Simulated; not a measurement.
# La4Ni2O8, PBE +U: a self-consistent calculation at fixed positions

Program: an electronic-structure code (development build), plane waves with its own PAW datasets. The cell matches entry 1533571 of the Crystallography Open Database, at 1.002 times its volume per atom.

## Input

Lengths are in Å, energies in eV and positions fractional. Keys for the starting density, mixing and convergence are left out.

```yaml
crystal:
  lattice:
    - [0.0, 3.88690249, 0.0]
    - [1.94345124, -1.94345124, 6.38072223]
    - [-3.88690249, 0.0, 12.76144447]
  atoms:
    - { symbol: La, position: [0.1809, 0.3618, 0.1809] }
    - { symbol: La, position: [0.6809, 0.3618, 0.6809] }
    - { symbol: La, position: [0.3191, 0.6382, 0.3191] }
    - { symbol: La, position: [0.8191, 0.6382, 0.8191] }
    - { symbol: Ni, position: [0.0, 0.0, 0.0], spin: 2.0 }
    - { symbol: Ni, position: [0.5, 0.0, 0.5], spin: -2.0 }
    - { symbol: O, position: [0.0, 0.0, 0.5] }
    - { symbol: O, position: [0.5, 0.0, 0.0] }
    - { symbol: O, position: [0.25, 0.5, 0.75] }
    - { symbol: O, position: [0.75, 0.5, 0.25] }
    - { symbol: O, position: [0.0875, 0.175, 0.0875] }
    - { symbol: O, position: [0.5875, 0.175, 0.5875] }
    - { symbol: O, position: [0.4125, 0.825, 0.4125] }
    - { symbol: O, position: [0.9125, 0.825, 0.9125] }
kpoints:
  mp_grid: { grid: [5, 5, 3], shift: [0.0, 0.0, 0.5] }
magnetization:
  spin_polarized: true
scf:
  occupations: { method: cold, width: 0.0553 }
hamiltonian:
  pseudopotentials: { kind: paw }
  xc: pbe
  hubbard:
    projectors: all-electron-ortho-atomic
    sites: [{ species: Ni, l: d, u_eff: 3.07 }]
basis:
  ecutwfc: 420
```

## Result

- Free energy: -41233.9292 eV per cell, -2945.2807 eV per atom (its zero depends on the PAW datasets)
- Energy extrapolated to zero smearing: -41233.9292 eV per cell
- Valence electrons: 128
- k-points at the start of the run: 24
- Spin: collinear
- Total spin moment of the cell: about 0.0 μB

Electrons near each atom are the smooth valence density's integral over a sphere (radii in Å: La 1.40, Ni 1.38, O 0.95). The spheres may overlap, only waves up to 11 Å⁻¹ are summed, and the values aren't ionic charges. The spin moments are the program's own, from other spheres that don't overlap.

| Atom | Electrons | Spin moment, μB |
|---|---|---|
| La 1 | 8.17 | 0.01 |
| La 2 | 8.17 | -0.01 |
| La 3 | 8.17 | -0.01 |
| La 4 | 8.17 | 0.01 |
| Ni 5 | 18.18 | 1.54 |
| Ni 6 | 18.18 | -1.54 |
| O 7 | 5.74 | -0.08 |
| O 8 | 5.74 | 0.08 |
| O 9 | 5.74 | 0.00 |
| O 10 | 5.74 | 0.00 |
| O 11 | 5.60 | 0.06 |
| O 12 | 5.60 | -0.06 |
| O 13 | 5.60 | -0.06 |
| O 14 | 5.60 | 0.06 |

Long-wave Fourier components of the smooth valence density, as its integral over the cell times exp(-iG·r), in electrons:

| h k l | d, Å | Re | Im |
|---|---|---|---|
| 0 1 2 | 6.381 | 37.3 | 0.00 |
| 1 0 1 | 3.718 | 24.4 | 0.00 |
| 1 -1 -1 | 3.718 | 24.4 | 0.00 |
| 0 0 2 | 3.718 | 24.4 | 0.00 |
| 0 1 0 | 3.718 | 24.4 | 0.00 |
| 0 2 4 | 3.190 | 24.0 | 0.00 |
| 0 1 4 | 2.869 | 21.8 | 0.00 |
| 1 1 3 | 2.869 | 21.8 | 0.00 |
| 1 -2 -3 | 2.869 | 21.8 | 0.00 |
| 0 2 2 | 2.869 | 21.8 | 0.00 |
| 1 -1 1 | 2.748 | 39.7 | 0.00 |
| 1 0 -1 | 2.748 | 39.7 | 0.00 |
| 1 0 3 | 2.524 | -2.65 | 0.00 |
| 1 -1 -3 | 2.524 | -2.65 | 0.00 |

This state isn't known to be the ground state.
